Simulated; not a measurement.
# Ti2Te2, PBE +U: a self-consistent calculation at fixed positions

Program: an electronic-structure code (development build), plane waves with its own PAW datasets. The cell is a known structure type with other elements put in, at an estimated volume. It was generated, and needn't be a real material.

## Input

Lengths are in Å, energies in eV and positions fractional. Keys for the starting density, mixing and convergence are left out.

```yaml
crystal:
  lattice:
    - [5.95357813, 2.97678907, 2.97678907]
    - [2.97678907, 5.95357813, 2.97678907]
    - [2.97678907, 2.97678907, 5.95357813]
  symmetry: { detect: false, time_reversal: true }
  atoms:
    - { symbol: Ti, position: [0.0, 0.0, 0.0], spin: 2.0 }
    - { symbol: Ti, position: [0.5, 0.5, 0.5], spin: -2.0 }
    - { symbol: Te, position: [0.25, 0.25, 0.25] }
    - { symbol: Te, position: [0.75, 0.75, 0.75] }
kpoints:
  mp_grid: { grid: [5, 5, 5], shift: [0.0, 0.0, 0.0] }
magnetization:
  spin_polarized: true
scf:
  occupations: { method: fermi_dirac, width: 0.0369 }
hamiltonian:
  pseudopotentials: { kind: paw }
  xc: pbe
  hubbard:
    projectors: all-electron-ortho-atomic
    sites: [{ species: Ti, l: d, u_eff: 2.68 }]
basis:
  ecutwfc: 420
```

## Result

- Free energy: -18957.9508 eV per cell, -4739.4877 eV per atom (its zero depends on the PAW datasets)
- Energy extrapolated to zero smearing: -18957.9508 eV per cell
- Valence electrons: 56
- k-points at the start of the run: 63
- Spin: collinear
- Total spin moment of the cell: about 0.0 μB

Electrons near each atom are the smooth valence density's integral over a sphere (radii in Å: Ti 1.40, Te 1.40). The spheres may overlap, only waves up to 11 Å⁻¹ are summed, and the values aren't ionic charges. The spin moments are the program's own, from other spheres that don't overlap.

| Atom | Electrons | Spin moment, μB |
|---|---|---|
| Ti 1 | 10.56 | 1.72 |
| Ti 2 | 10.56 | -1.72 |
| Te 3 | 14.27 | 0.00 |
| Te 4 | 14.27 | 0.00 |

Long-wave Fourier components of the smooth valence density, as its integral over the cell times exp(-iG·r), in electrons:

| h k l | d, Å | Re | Im |
|---|---|---|---|
| 2 2 2 | 3.437 | -5.05 | 0.00 |
| 0 1 1 | 3.437 | -4.96 | 0.00 |
| 1 0 1 | 3.437 | -5.06 | 0.00 |
| 1 1 0 | 3.437 | -5.06 | 0.00 |
| 2 1 1 | 2.977 | 33.1 | 0.00 |
| 1 1 2 | 2.977 | 33.2 | 0.00 |
| 1 2 1 | 2.977 | 33.2 | 0.00 |
| 2 3 3 | 2.105 | 23.4 | 0.00 |
| 3 2 3 | 2.105 | 23.1 | 0.00 |
| 3 3 2 | 2.105 | 23.1 | 0.00 |
| 1 0 -1 | 2.105 | 23.4 | 0.00 |
| 1 -1 0 | 2.105 | 23.4 | 0.00 |
| 0 1 -1 | 2.105 | 23.1 | 0.00 |
| 4 3 3 | 1.795 | -1.92 | 0.00 |

This state isn't known to be the ground state.
